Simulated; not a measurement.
# Cu2Ir4S8, r2SCAN: a self-consistent calculation at fixed positions

Program: an electronic-structure code (development build), plane waves with its own PAW datasets. The cell matches entry 9009941 of the Crystallography Open Database, at 1.015 times its volume per atom.

## Input

Lengths are in Å, energies in eV and positions fractional. Keys for the starting density, mixing and convergence are left out.

```yaml
crystal:
  lattice:
    - [0.0, 4.947743, 4.947743]
    - [4.947743, 0.0, 4.947743]
    - [4.947743, 4.947743, 0.0]
  atoms:
    - { symbol: Cu, position: [0.0, 0.0, 0.0] }
    - { symbol: Cu, position: [0.25, 0.25, 0.25] }
    - { symbol: Ir, position: [0.625, 0.625, 0.625] }
    - { symbol: Ir, position: [0.125, 0.625, 0.625] }
    - { symbol: Ir, position: [0.625, 0.625, 0.125] }
    - { symbol: Ir, position: [0.625, 0.125, 0.625] }
    - { symbol: S, position: [0.385, 0.385, 0.385] }
    - { symbol: S, position: [0.405, 0.865, 0.865] }
    - { symbol: S, position: [0.385, 0.385, 0.845] }
    - { symbol: S, position: [0.865, 0.405, 0.865] }
    - { symbol: S, position: [0.845, 0.385, 0.385] }
    - { symbol: S, position: [0.865, 0.865, 0.865] }
    - { symbol: S, position: [0.385, 0.845, 0.385] }
    - { symbol: S, position: [0.865, 0.865, 0.405] }
kpoints:
  mp_grid: { grid: [3, 3, 3], shift: [0.0, 0.0, 0.0] }
magnetization:
  spin_polarized: false
scf:
  occupations: { method: fermi_dirac, width: 0.1496 }
  lower_state_search: "off"
hamiltonian:
  pseudopotentials: { kind: paw }
  xc: r2scan
basis:
  ecutwfc: 500
```

## Result

- Free energy: -68311.0900 eV per cell, -4879.3636 eV per atom (its zero depends on the PAW datasets)
- Energy extrapolated to zero smearing: -68310.8398 eV per cell
- Valence electrons: 154
- k-points at the start of the run: 4
- Spin: not polarised

Electrons near each atom are the smooth valence density's integral over a sphere (radii in Å: Cu 1.40, Ir 1.40, S 1.32). The spheres may overlap, only waves up to 11 Å⁻¹ are summed, and the values aren't ionic charges.

| Atom | Electrons |
|---|---|
| Cu 1 | 18.73 |
| Cu 2 | 18.73 |
| Ir 3 | 16.27 |
| Ir 4 | 16.27 |
| Ir 5 | 16.27 |
| Ir 6 | 16.27 |
| S 7 | 5.58 |
| S 8 | 5.58 |
| S 9 | 5.58 |
| S 10 | 5.58 |
| S 11 | 5.58 |
| S 12 | 5.58 |
| S 13 | 5.58 |
| S 14 | 5.58 |

Long-wave Fourier components of the smooth valence density, as its integral over the cell times exp(-iG·r), in electrons:

| h k l | d, Å | Re | Im |
|---|---|---|---|
| 0 0 1 | 5.713 | -5.51 | 5.51 |
| 0 1 0 | 5.713 | -5.51 | 5.51 |
| 1 0 0 | 5.713 | -5.51 | 5.51 |
| 1 1 1 | 5.713 | -5.51 | -5.51 |
| 0 1 -1 | 3.499 | 31.3 | 0.00 |
| 1 0 -1 | 3.499 | 31.3 | 0.00 |
| 1 1 2 | 3.499 | 31.3 | 0.00 |
| 1 2 1 | 3.499 | 31.3 | 0.00 |
| 1 -1 0 | 3.499 | 31.3 | 0.00 |
| 2 1 1 | 3.499 | 31.3 | 0.00 |
| 0 1 2 | 2.984 | 28.0 | 28.0 |
| 0 2 1 | 2.984 | 28.0 | 28.0 |
| 1 0 2 | 2.984 | 28.0 | 28.0 |
| 1 1 -1 | 2.984 | 28.0 | -28.0 |

This state isn't known to be the ground state.
